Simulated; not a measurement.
# Mg2Sb2Ba, a composed functional: a self-consistent calculation at fixed positions

Program: an electronic-structure code (development build), plane waves with its own PAW datasets. The cell is strained, with displaced atoms. It was generated, and needn't be a real material.

## Input

Lengths are in Å, energies in eV and positions fractional. Keys for the starting density, mixing and convergence are left out.

```yaml
crystal:
  lattice:
    - [2.362591, 4.192248, -0.061191]
    - [-2.429075, 4.230633, -0.043953]
    - [-0.029273, -0.103084, 8.267269]
  atoms:
    - { symbol: Mg, position: [0.279029, 0.364111, 0.624329] }
    - { symbol: Mg, position: [0.676056, 0.681344, 0.374072] }
    - { symbol: Sb, position: [0.34943, 0.359963, 0.25521] }
    - { symbol: Sb, position: [0.70231, 0.623291, 0.726238] }
    - { symbol: Ba, position: [0.968367, 0.005025, 0.012546] }
kpoints:
  mp_grid: { grid: [4, 4, 2], shift: [0.5, 0.5, 0.5] }
magnetization:
  spin_polarized: false
scf:
  occupations: { method: cold, width: 0.0477 }
  lower_state_search: "off"
hamiltonian:
  pseudopotentials: { kind: paw }
  xc: { exchange: { rpw86: 0.63, b88: 0.37 }, correlation: pbesol }
basis:
  ecutwfc: 420
```

## Result

- Free energy: -22940.7240 eV per cell, -4588.1448 eV per atom (its zero depends on the PAW datasets)
- Energy extrapolated to zero smearing: -22940.7240 eV per cell
- Valence electrons: 60
- k-points at the start of the run: 16
- Spin: not polarised

Electrons near each atom are the smooth valence density's integral over a sphere (radii in Å: Mg 1.40, Sb 1.40, Ba 1.40). The spheres may overlap, only waves up to 11 Å⁻¹ are summed, and the values aren't ionic charges.

| Atom | Electrons |
|---|---|
| Mg 1 | 8.90 |
| Mg 2 | 8.84 |
| Sb 3 | 13.27 |
| Sb 4 | 13.28 |
| Ba 5 | 7.36 |

Long-wave Fourier components of the smooth valence density, as its integral over the cell times exp(-iG·r), in electrons:

| h k l | d, Å | Re | Im |
|---|---|---|---|
| 0 0 1 | 8.265 | -7.38 | -0.86 |
| 1 1 0 | 4.210 | -12.7 | 1.83 |
| 0 1 0 | 4.193 | -18.5 | 0.26 |
| 1 0 0 | 4.136 | -9.59 | 2.01 |
| 0 0 2 | 4.133 | -16.7 | -3.43 |
| 1 1 -1 | 3.790 | 1.25 | 4.30 |
| 0 1 -1 | 3.748 | 18.4 | 0.59 |
| 0 1 1 | 3.731 | 5.61 | -4.16 |
| 1 0 -1 | 3.727 | 16.9 | -3.99 |
| 1 1 1 | 3.714 | 23.2 | -0.62 |
| 1 0 1 | 3.671 | 0.54 | 4.39 |
| 1 1 -2 | 2.987 | 1.20 | -0.88 |
| 0 1 -2 | 2.952 | 24.3 | -1.99 |
| 1 0 -2 | 2.951 | 21.0 | 1.57 |

This state isn't known to be the ground state.
